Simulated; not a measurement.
# Cr2Te2, PBE +U: a self-consistent calculation at fixed positions

Program: an electronic-structure code (development build), plane waves with its own PAW datasets. The cell is a known structure type with other elements put in, at an estimated volume. It was generated, and needn't be a real material.

## Input

Lengths are in Å, energies in eV and positions fractional. Keys for the starting density, mixing and convergence are left out.

```yaml
crystal:
  lattice:
    - [5.86804512, 2.93402256, 2.93402256]
    - [2.93402256, 5.86804512, 2.93402256]
    - [2.93402256, 2.93402256, 5.86804512]
  atoms:
    - { symbol: Cr, position: [0.0, 0.0, 0.0], spin: 4.0 }
    - { symbol: Cr, position: [0.5, 0.5, 0.5], spin: 4.0 }
    - { symbol: Te, position: [0.25, 0.25, 0.25] }
    - { symbol: Te, position: [0.75, 0.75, 0.75] }
kpoints:
  mp_grid: { grid: [5, 5, 5], shift: [0.5, 0.5, 0.5] }
magnetization:
  spin_polarized: true
scf:
  occupations: { method: fermi_dirac }
hamiltonian:
  pseudopotentials: { kind: paw }
  xc: pbe
  hubbard:
    projectors: all-electron-ortho-atomic
    sites: [{ species: Cr, l: d, u_eff: 3.26 }]
basis:
  ecutwfc: 420
```

## Result

- Free energy: -20713.0191 eV per cell, -5178.2548 eV per atom (its zero depends on the PAW datasets)
- Energy extrapolated to zero smearing: -20712.9925 eV per cell
- Valence electrons: 60
- k-points at the start of the run: 19
- Spin: collinear
- Total spin moment of the cell: about 8.0 μB

Electrons near each atom are the smooth valence density's integral over a sphere (radii in Å: Cr 1.40, Te 1.40). The spheres may overlap, only waves up to 11 Å⁻¹ are summed, and the values aren't ionic charges. The spin moments are the program's own, from other spheres that don't overlap.

| Atom | Electrons | Spin moment, μB |
|---|---|---|
| Cr 1 | 12.89 | 4.05 |
| Cr 2 | 12.89 | 4.05 |
| Te 3 | 14.16 | -0.31 |
| Te 4 | 14.16 | -0.31 |

Long-wave Fourier components of the smooth valence density, as its integral over the cell times exp(-iG·r), in electrons:

| h k l | d, Å | Re | Im |
|---|---|---|---|
| 1 0 1 | 3.388 | -0.57 | 0.00 |
| 1 1 0 | 3.388 | -0.57 | 0.00 |
| 0 1 1 | 3.388 | -0.57 | 0.00 |
| 2 2 2 | 3.388 | -0.57 | 0.00 |
| 1 1 2 | 2.934 | 36.9 | 0.00 |
| 1 2 1 | 2.934 | 36.9 | 0.00 |
| 2 1 1 | 2.934 | 36.9 | 0.00 |
| 0 1 -1 | 2.075 | 26.5 | 0.00 |
| 1 0 -1 | 2.075 | 26.5 | 0.00 |
| 1 -1 0 | 2.075 | 26.5 | 0.00 |
| 2 3 3 | 2.075 | 26.5 | 0.00 |
| 3 2 3 | 2.075 | 26.5 | 0.00 |
| 3 3 2 | 2.075 | 26.5 | 0.00 |
| 0 0 2 | 1.769 | 1.70 | 0.00 |

This state isn't known to be the ground state.
